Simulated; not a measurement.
# Cl4Be2, r2SCAN: a self-consistent calculation at fixed positions

Program: an electronic-structure code (development build), plane waves with its own PAW datasets. The cell is a slab in vacuum. It was generated, and needn't be a real material.

## Input

Lengths are in Å, energies in eV and positions fractional. Keys for the starting density, mixing and convergence are left out.

```yaml
crystal:
  lattice:
    - [5.117809, 0.0, 0.0]
    - [-2.538454, -5.476587, 0.0]
    - [0.0, 0.0, 11.903878]
  atoms:
    - { symbol: Cl, position: [0.241545, 0.479714, 0.225852] }
    - { symbol: Cl, position: [0.978659, 0.957996, 0.161822] }
    - { symbol: Cl, position: [0.571519, 0.139368, 0.317414] }
    - { symbol: Cl, position: [0.65501, 0.309799, 0.06807] }
    - { symbol: Be, position: [0.36185, 0.214412, 0.195009] }
    - { symbol: Be, position: [0.866133, 0.219453, 0.189972] }
kpoints:
  mp_grid: { grid: [4, 4, 1], shift: [0.0, 0.5, 0.0] }
magnetization:
  spin_polarized: false
scf:
  occupations: { method: fermi_dirac }
  lower_state_search: "off"
hamiltonian:
  pseudopotentials: { kind: paw }
  xc: r2scan
basis:
  ecutwfc: 500
```

## Result

- Free energy: -4530.3331 eV per cell, -755.0555 eV per atom (its zero depends on the PAW datasets)
- Energy extrapolated to zero smearing: -4530.3331 eV per cell
- Valence electrons: 32
- k-points at the start of the run: 8
- Spin: not polarised

Electrons near each atom are the smooth valence density's integral over a sphere (radii in Å: Cl 1.28, Be 1.31). The spheres may overlap, only waves up to 11 Å⁻¹ are summed, and the values aren't ionic charges.

| Atom | Electrons |
|---|---|
| Cl 1 | 6.38 |
| Cl 2 | 6.40 |
| Cl 3 | 6.35 |
| Cl 4 | 6.34 |
| Be 5 | 2.87 |
| Be 6 | 2.90 |

Long-wave Fourier components of the smooth valence density, as its integral over the cell times exp(-iG·r), in electrons:

| h k l | d, Å | Re | Im |
|---|---|---|---|
| 0 0 1 | 11.904 | 9.15 | -24.6 |
| 0 0 2 | 5.952 | -10.3 | -8.80 |
| 0 1 0 | 5.477 | 1.91 | -11.4 |
| 0 1 1 | 4.975 | -8.63 | -4.96 |
| 0 1 -1 | 4.975 | 6.43 | -1.15 |
| 1 0 0 | 4.643 | -2.18 | 2.06 |
| 1 -1 0 | 4.630 | -2.15 | -1.95 |
| 1 0 1 | 4.326 | 1.27 | 3.28 |
| 1 0 -1 | 4.326 | 2.68 | 1.71 |
| 1 -1 1 | 4.315 | 2.74 | -1.75 |
| 1 -1 -1 | 4.315 | 1.18 | -3.21 |
| 0 1 2 | 4.030 | -1.88 | 1.58 |
| 0 1 -2 | 4.030 | -0.10 | 0.26 |
| 0 0 3 | 3.968 | -2.46 | 1.50 |

This state isn't known to be the ground state.
